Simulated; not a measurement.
# RbHgN3O6, r2SCAN: a self-consistent calculation at fixed positions

Program: an electronic-structure code (development build), plane waves with its own PAW datasets. The cell is strained, with displaced atoms. It was generated, and needn't be a real material.

## Input

Lengths are in Å, energies in eV and positions fractional. Keys for the starting density, mixing and convergence are left out.

```yaml
crystal:
  lattice:
    - [5.450408, -0.180314, 0.284648]
    - [-0.180314, 5.457576, 0.04276]
    - [0.284648, 0.04276, 5.292835]
  atoms:
    - { symbol: Rb, position: [0.002426, 0.000174, 0.993232] }
    - { symbol: Hg, position: [0.499709, 0.493766, 0.505635] }
    - { symbol: "N", position: [0.000534, 0.499515, 0.496625] }
    - { symbol: "N", position: [0.500959, 0.995193, 0.491414] }
    - { symbol: "N", position: [0.500581, 0.492279, 0.997851] }
    - { symbol: O, position: [0.006501, 0.23991, 0.504601] }
    - { symbol: O, position: [0.998357, 0.760467, 0.504178] }
    - { symbol: O, position: [0.504501, 0.999439, 0.232219] }
    - { symbol: O, position: [0.500466, 0.005747, 0.758478] }
    - { symbol: O, position: [0.243815, 0.493169, 0.997971] }
    - { symbol: O, position: [0.760017, 0.501486, 0.996649] }
kpoints:
  mp_grid: { grid: [4, 4, 4], shift: [0.5, 0.5, 0.5] }
magnetization:
  spin_polarized: false
scf:
  occupations: { method: fermi_dirac }
  lower_state_search: "off"
hamiltonian:
  pseudopotentials: { kind: paw }
  xc: r2scan
basis:
  ecutwfc: 500
```

## Result

- Free energy: -21646.6211 eV per cell, -1967.8746 eV per atom (its zero depends on the PAW datasets)
- Energy extrapolated to zero smearing: -21646.3841 eV per cell
- Valence electrons: 80
- k-points at the start of the run: 32
- Spin: not polarised

Electrons near each atom are the smooth valence density's integral over a sphere (radii in Å: Rb 1.40, Hg 1.40, N 1.02, O 0.95). The spheres may overlap, only waves up to 11 Å⁻¹ are summed, and the values aren't ionic charges.

| Atom | Electrons |
|---|---|
| Rb 1 | 7.48 |
| Hg 2 | 18.49 |
| N 3 | 4.96 |
| N 4 | 5.09 |
| N 5 | 5.04 |
| O 6 | 5.55 |
| O 7 | 5.53 |
| O 8 | 5.61 |
| O 9 | 5.54 |
| O 10 | 5.57 |
| O 11 | 5.55 |

Long-wave Fourier components of the smooth valence density, as its integral over the cell times exp(-iG·r), in electrons:

| h k l | d, Å | Re | Im |
|---|---|---|---|
| 0 1 0 | 5.448 | -13.8 | -1.12 |
| 1 0 0 | 5.418 | -13.9 | -0.10 |
| 0 0 1 | 5.270 | -13.5 | 1.12 |
| 1 0 1 | 3.997 | 6.76 | 0.12 |
| 1 -1 0 | 3.978 | 7.64 | -0.71 |
| 0 1 1 | 3.829 | 7.16 | -0.45 |
| 0 1 -1 | 3.748 | 6.55 | 0.60 |
| 1 1 0 | 3.718 | 6.19 | 0.87 |
| 1 0 -1 | 3.591 | 5.91 | 0.11 |
| 1 -1 1 | 3.275 | -0.34 | 1.09 |
| 1 1 1 | 3.172 | -0.80 | 0.65 |
| 1 -1 -1 | 3.083 | -1.15 | -0.83 |
| 1 1 -1 | 2.920 | -0.89 | -1.14 |
| 0 2 0 | 2.724 | 31.3 | 1.43 |

This state isn't known to be the ground state.
